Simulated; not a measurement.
# Re4Te4S4F, a composed functional: a self-consistent calculation at fixed positions

Program: an electronic-structure code (development build), plane waves with its own PAW datasets. The cell is a crystal's, with a point defect. It was generated, and needn't be a real material.

## Input

Lengths are in Å, energies in eV and positions fractional. Keys for the starting density, mixing and convergence are left out.

```yaml
crystal:
  lattice:
    - [0.016878, 5.400898, 5.047431]
    - [5.118915, 0.077243, 4.987066]
    - [5.118651, 5.340269, 0.077507]
  atoms:
    - { symbol: Re, position: [0.106638, 0.072374, 0.114334] }
    - { symbol: Re, position: [0.067346, 0.090923, 0.728256] }
    - { symbol: Re, position: [0.719917, 0.104292, 0.082175] }
    - { symbol: Re, position: [0.119969, 0.700788, 0.077318] }
    - { symbol: Te, position: [0.395104, 0.410244, 0.343461] }
    - { symbol: Te, position: [0.365657, 0.373222, 0.879403] }
    - { symbol: Te, position: [0.916321, 0.375259, 0.352182] }
    - { symbol: Te, position: [0.375262, 0.876267, 0.382028] }
    - { symbol: S, position: [0.871313, 0.866724, 0.859115] }
    - { symbol: S, position: [0.852257, 0.856199, 0.416306] }
    - { symbol: S, position: [0.393157, 0.866387, 0.869103] }
    - { symbol: S, position: [0.883878, 0.374816, 0.883903] }
    - { symbol: F, position: [0.541306, 0.535587, 0.922127] }
kpoints:
  mp_grid: { grid: [3, 3, 3], shift: [0.0, 0.0, 0.5] }
magnetization:
  spin_polarized: false
scf:
  occupations: { method: fermi_dirac }
  lower_state_search: "off"
hamiltonian:
  pseudopotentials: { kind: paw }
  xc: { exchange: r2scan, correlation: pbesol }
total_charge: 2
basis:
  ecutwfc: 500
```

## Result

- Free energy: -76057.4063 eV per cell, -5850.5697 eV per atom (its zero depends on the PAW datasets)
- Energy extrapolated to zero smearing: -76057.2859 eV per cell
- Valence electrons: 153
- k-points at the start of the run: 14
- Spin: not polarised

Electrons near each atom are the smooth valence density's integral over a sphere (radii in Å: Re 1.40, Te 1.40, S 1.32, F 0.96). The spheres may overlap, only waves up to 11 Å⁻¹ are summed, and the values aren't ionic charges.

| Atom | Electrons |
|---|---|
| Re 1 | 13.62 |
| Re 2 | 13.84 |
| Re 3 | 13.73 |
| Re 4 | 13.76 |
| Te 5 | 13.91 |
| Te 6 | 13.99 |
| Te 7 | 14.02 |
| Te 8 | 13.95 |
| S 9 | 5.51 |
| S 10 | 5.23 |
| S 11 | 5.59 |
| S 12 | 5.66 |
| F 13 | 6.80 |

Long-wave Fourier components of the smooth valence density, as its integral over the cell times exp(-iG·r), in electrons:

| h k l | d, Å | Re | Im |
|---|---|---|---|
| 1 1 1 | 5.994 | 19.7 | 21.9 |
| 1 0 0 | 5.967 | 10.3 | -21.3 |
| 0 1 0 | 5.876 | 6.77 | -16.0 |
| 0 0 1 | 5.875 | 25.4 | -18.8 |
| 1 0 1 | 5.330 | 4.85 | -1.76 |
| 0 1 1 | 5.110 | 5.89 | -1.22 |
| 1 1 0 | 4.977 | 25.5 | -2.77 |
| 1 1 2 | 3.695 | 9.27 | 4.14 |
| 2 1 1 | 3.687 | -0.15 | 11.6 |
| 1 -1 0 | 3.683 | 9.64 | 5.89 |
| 0 1 -1 | 3.590 | 0.62 | -3.85 |
| 1 2 1 | 3.571 | -0.13 | 4.35 |
| 1 0 -1 | 3.560 | 4.09 | 0.29 |
| 2 1 2 | 3.209 | -1.36 | 19.2 |

This state isn't known to be the ground state.
